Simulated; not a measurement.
# Zr2Si2O8, r2SCAN: a self-consistent calculation at fixed positions

Program: an electronic-structure code (development build), plane waves with its own PAW datasets. The cell is strained, with displaced atoms. It was generated, and needn't be a real material.

## Input

Lengths are in Å, energies in eV and positions fractional. Keys for the starting density, mixing and convergence are left out.

```yaml
crystal:
  lattice:
    - [0.085575, 4.92648, 0.016438]
    - [4.789655, 0.085575, -0.08369]
    - [2.530662, 2.487751, -5.399412]
  atoms:
    - { symbol: Zr, position: [0.486671, 0.484254, 0.037102] }
    - { symbol: Zr, position: [0.242781, 0.78371, 0.487625] }
    - { symbol: Si, position: [0.031617, 0.990182, 0.977291] }
    - { symbol: Si, position: [0.751525, 0.2251, 0.48942] }
    - { symbol: O, position: [0.232903, 0.319361, 0.854562] }
    - { symbol: O, position: [0.082759, 0.179836, 0.337993] }
    - { symbol: O, position: [0.887907, 0.812665, 0.847316] }
    - { symbol: O, position: [0.546069, 0.452719, 0.341102] }
    - { symbol: O, position: [0.522746, 0.900087, 0.665672] }
    - { symbol: O, position: [0.656518, 0.113121, 0.132092] }
    - { symbol: O, position: [0.812002, 0.443845, 0.672471] }
    - { symbol: O, position: [0.159781, 0.773348, 0.154449] }
kpoints:
  mp_grid: { grid: [4, 4, 4], shift: [0.0, 0.5, 0.5] }
magnetization:
  spin_polarized: false
scf:
  occupations: { method: fermi_dirac }
  lower_state_search: "off"
hamiltonian:
  pseudopotentials: { kind: paw }
  xc: r2scan
basis:
  ecutwfc: 500
```

## Result

- Free energy: -14232.4415 eV per cell, -1186.0368 eV per atom (its zero depends on the PAW datasets)
- Energy extrapolated to zero smearing: -14232.4415 eV per cell
- Valence electrons: 80
- k-points at the start of the run: 32
- Spin: not polarised

Electrons near each atom are the smooth valence density's integral over a sphere (radii in Å: Zr 1.40, Si 1.40, O 0.95). The spheres may overlap, only waves up to 11 Å⁻¹ are summed, and the values aren't ionic charges.

| Atom | Electrons |
|---|---|
| Zr 1 | 10.38 |
| Zr 2 | 9.80 |
| Si 3 | 6.54 |
| Si 4 | 5.99 |
| O 5 | 5.88 |
| O 6 | 5.99 |
| O 7 | 5.83 |
| O 8 | 5.88 |
| O 9 | 5.88 |
| O 10 | 5.85 |
| O 11 | 5.68 |
| O 12 | 5.99 |

Long-wave Fourier components of the smooth valence density, as the integral over the cell of the density times exp(-iG·r), in electrons:

| h k l | d, Å | Re | Im |
|---|---|---|---|
| 0 0 1 | 5.363 | 2.01 | -1.90 |
| 1 0 0 | 4.488 | -5.02 | -4.53 |
| 1 0 1 | 4.462 | -7.67 | 5.40 |
| 0 1 1 | 4.428 | -7.75 | -3.64 |
| 0 1 0 | 4.314 | -3.06 | 1.97 |
| 1 1 1 | 3.494 | 1.55 | -2.80 |
| 1 -1 0 | 3.373 | 1.62 | -3.63 |
| 1 1 2 | 2.955 | 12.2 | -1.16 |
| 0 1 2 | 2.913 | 4.05 | 1.30 |
| 1 0 -1 | 2.904 | 3.42 | -0.77 |
| 1 1 0 | 2.901 | 11.4 | 1.11 |
| 1 -1 -1 | 2.894 | 12.7 | 0.47 |
| 1 0 2 | 2.883 | 2.48 | 2.40 |
| 0 1 -1 | 2.817 | 1.77 | -2.00 |

This state isn't known to be the ground state.
